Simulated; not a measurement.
# Te6Rb2Hf2Ag2, revPBE with spin-orbit coupling: a self-consistent calculation at fixed positions

Program: an electronic-structure code (development build), plane waves with its own PAW datasets. The cell is strained, with displaced atoms. It was generated, and needn't be a real material.

## Input

Lengths are in Å, energies in eV and positions fractional. Keys for the starting density, mixing and convergence are left out.

```yaml
crystal:
  lattice:
    - [9.192575, 0.096719, -0.176077]
    - [0.045329, 4.194962, -0.012059]
    - [-4.264882, -0.071718, 9.934131]
  atoms:
    - { symbol: Te, position: [0.088896, 0.734399, 0.868315] }
    - { symbol: Te, position: [0.913741, 0.254956, 0.140399] }
    - { symbol: Rb, position: [0.744242, 0.249295, 0.712864] }
    - { symbol: Rb, position: [0.254746, 0.768632, 0.288447] }
    - { symbol: Te, position: [0.454788, 0.264123, 0.119293] }
    - { symbol: Te, position: [0.537704, 0.764461, 0.873358] }
    - { symbol: Hf, position: [0.702448, 0.756313, 0.165873] }
    - { symbol: Hf, position: [0.307096, 0.263618, 0.839929] }
    - { symbol: Te, position: [0.734705, 0.746985, 0.430332] }
    - { symbol: Te, position: [0.265698, 0.28124, 0.56037] }
    - { symbol: Ag, position: [0.064673, 0.733569, 0.595853] }
    - { symbol: Ag, position: [0.939358, 0.234452, 0.403245] }
kpoints:
  mp_grid: { grid: [2, 4, 2], shift: [0.0, 0.5, 0.5] }
magnetization:
  noncollinear: true
  spin_orbit: true
scf:
  occupations: { method: fermi_dirac }
hamiltonian:
  pseudopotentials: { kind: paw_fr }
  xc: revpbe
basis:
  ecutwfc: 420
```

## Result

- Free energy: -95182.7851 eV per cell, -7931.8988 eV per atom (its zero depends on the PAW datasets)
- Energy extrapolated to zero smearing: -95182.7816 eV per cell
- Valence electrons: 204
- k-points at the start of the run: 8
- Spin: spinor wavefunctions, with every site's spin moment under 0.01 μB

Electrons near each atom are the smooth valence density's integral over a sphere (radii in Å: Te 1.40, Rb 1.40, Hf 1.40, Ag 1.40). The spheres may overlap, only waves up to 11 Å⁻¹ are summed, and the values aren't ionic charges.

| Atom | Electrons |
|---|---|
| Te 1 | 14.17 |
| Te 2 | 14.20 |
| Rb 3 | 7.47 |
| Rb 4 | 7.48 |
| Te 5 | 14.27 |
| Te 6 | 14.26 |
| Hf 7 | 23.82 |
| Hf 8 | 23.83 |
| Te 9 | 14.22 |
| Te 10 | 14.20 |
| Ag 11 | 18.08 |
| Ag 12 | 18.11 |

Long-wave Fourier components of the smooth valence density, as its integral over the cell times exp(-iG·r), in electrons:

| h k l | d, Å | Re | Im |
|---|---|---|---|
| 0 0 1 | 9.851 | 5.76 | -1.39 |
| 1 0 0 | 8.377 | 10.6 | -0.85 |
| 1 0 -1 | 8.284 | -86.4 | 1.58 |
| 1 0 1 | 5.381 | 12.8 | -2.79 |
| 1 0 -2 | 5.307 | -7.20 | -2.67 |
| 0 0 2 | 4.925 | -5.35 | 2.15 |
| 2 0 -1 | 4.596 | -2.14 | -0.04 |
| 0 1 0 | 4.194 | -4.40 | 0.19 |
| 2 0 0 | 4.188 | -14.5 | 2.20 |
| 2 0 -2 | 4.142 | 22.1 | -1.27 |
| 0 1 -1 | 3.866 | -3.09 | 3.71 |
| 0 1 1 | 3.852 | 4.39 | -4.78 |
| 1 1 0 | 3.777 | -32.4 | 6.47 |
| 1 1 -1 | 3.775 | 21.4 | 1.44 |

This state isn't known to be the ground state.
